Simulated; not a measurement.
# F3LaH, a composed functional: a self-consistent calculation at fixed positions

Program: an electronic-structure code (development build), plane waves with its own PAW datasets. The cell is a crystal's, with a point defect. It was generated, and needn't be a real material.

## Input

Lengths are in Å, energies in eV and positions fractional. Keys for the starting density, mixing and convergence are left out.

```yaml
crystal:
  lattice:
    - [0.032405, 3.956962, 0.018741]
    - [3.895979, 0.032405, -0.040989]
    - [1.99995, 1.978334, -3.37533]
  atoms:
    - { symbol: F, position: [0.27005, 0.762451, 0.510142] }
    - { symbol: F, position: [0.737396, 0.242567, 0.493559] }
    - { symbol: La, position: [0.011183, 0.999195, 0.97186] }
    - { symbol: F, position: [0.512285, 0.508045, 0.027719] }
    - { symbol: H, position: [0.451296, 0.637143, 0.732258] }
kpoints:
  mp_grid: { grid: [5, 5, 5], shift: [0.5, 0.0, 0.5] }
magnetization:
  spin_polarized: false
scf:
  occupations: { method: fermi_dirac }
  lower_state_search: "off"
hamiltonian:
  pseudopotentials: { kind: paw }
  xc: { exchange: r2scan, correlation: pbesol }
basis:
  ecutwfc: 500
```

## Result

- Free energy: -8728.8118 eV per cell, -1745.7624 eV per atom (its zero depends on the PAW datasets)
- Energy extrapolated to zero smearing: -8728.7608 eV per cell
- Valence electrons: 33
- k-points at the start of the run: 63
- Spin: not polarised

Electrons near each atom are the smooth valence density's integral over a sphere (radii in Å: F 0.96, La 1.40, H 0.66). The spheres may overlap, only waves up to 11 Å⁻¹ are summed, and the values aren't ionic charges.

| Atom | Electrons |
|---|---|
| F 1 | 6.81 |
| F 2 | 6.79 |
| La 3 | 8.23 |
| F 4 | 6.78 |
| H 5 | 0.65 |

Long-wave Fourier components of the smooth valence density, as the integral over the cell of the density times exp(-iG·r), in electrons:

| h k l | d, Å | Re | Im |
|---|---|---|---|
| 1 0 0 | 3.425 | -2.63 | 0.00 |
| 0 1 1 | 3.402 | -2.63 | 1.80 |
| 1 0 1 | 3.396 | 1.29 | 1.25 |
| 0 0 1 | 3.364 | -1.24 | 0.57 |
| 0 1 0 | 3.340 | -0.69 | 0.72 |
| 1 1 1 | 2.799 | -1.51 | -0.20 |
| 1 -1 0 | 2.753 | -1.56 | 0.13 |
| 1 1 2 | 2.160 | 13.7 | -1.89 |
| 1 -1 -1 | 2.154 | 15.1 | 0.05 |
| 1 1 0 | 2.143 | 14.9 | -1.17 |
| 1 -1 1 | 2.108 | 14.0 | -0.73 |
| 2 0 1 | 1.978 | 12.6 | -1.48 |
| 0 1 2 | 1.961 | -0.82 | 1.73 |
| 1 0 -1 | 1.959 | -2.25 | -0.44 |

This state isn't known to be the ground state.
